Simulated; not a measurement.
# AgS2Al, r2SCAN: a self-consistent calculation at fixed positions

Program: an electronic-structure code (development build), plane waves with its own PAW datasets. The cell is a crystal's, with a point defect. It was generated, and needn't be a real material.

## Input

Lengths are in Å, energies in eV and positions fractional. Keys for the starting density, mixing and convergence are left out.

```yaml
crystal:
  lattice:
    - [3.49526, 0.018083, -0.016078]
    - [-1.731969, 2.988083, 0.018411]
    - [-0.031421, 0.023406, 6.658548]
  atoms:
    - { symbol: Ag, position: [0.348134, 0.682909, 0.565236] }
    - { symbol: S, position: [0.974478, 0.003019, 0.996532] }
    - { symbol: Al, position: [0.356667, 0.682317, 0.195168] }
    - { symbol: S, position: [0.666809, 0.349419, 0.821392] }
kpoints:
  mp_grid: { grid: [6, 6, 3], shift: [0.0, 0.5, 0.0] }
magnetization:
  spin_polarized: false
scf:
  occupations: { method: methfessel_paxton, width: 0.0234 }
  lower_state_search: "off"
hamiltonian:
  pseudopotentials: { kind: paw }
  xc: r2scan
basis:
  ecutwfc: 500
```

## Result

- Free energy: -9953.7709 eV per cell, -2488.4427 eV per atom (its zero depends on the PAW datasets)
- Energy extrapolated to zero smearing: -9953.7707 eV per cell
- Valence electrons: 34
- k-points at the start of the run: 54
- Spin: not polarised

Electrons near each atom are the smooth valence density's integral over a sphere (radii in Å: Ag 1.40, S 1.32, Al 1.40). The spheres may overlap, only waves up to 11 Å⁻¹ are summed, and the values aren't ionic charges.

| Atom | Electrons |
|---|---|
| Ag 1 | 18.07 |
| S 2 | 5.71 |
| Al 3 | 2.23 |
| S 4 | 5.51 |

Long-wave Fourier components of the smooth valence density, as the integral over the cell of the density times exp(-iG·r), in electrons:

| h k l | d, Å | Re | Im |
|---|---|---|---|
| 0 0 1 | 6.658 | -7.98 | 9.54 |
| 0 0 2 | 3.329 | 9.89 | -7.84 |
| 1 0 0 | 3.033 | -6.35 | -8.10 |
| 1 -1 0 | 3.006 | -5.14 | 9.47 |
| 0 1 0 | 2.997 | -4.27 | 9.85 |
| 1 0 -1 | 2.765 | 6.10 | 13.5 |
| 1 0 1 | 2.755 | 9.81 | 6.39 |
| 1 -1 -1 | 2.751 | 9.19 | -6.62 |
| 0 1 1 | 2.740 | 3.62 | -13.5 |
| 1 -1 1 | 2.728 | 5.23 | -12.7 |
| 0 1 -1 | 2.726 | 8.40 | -7.55 |
| 1 0 -2 | 2.247 | 4.41 | -9.42 |
| 1 -1 -2 | 2.244 | -8.76 | 3.55 |
| 1 0 2 | 2.237 | -8.77 | -2.33 |

This state isn't known to be the ground state.
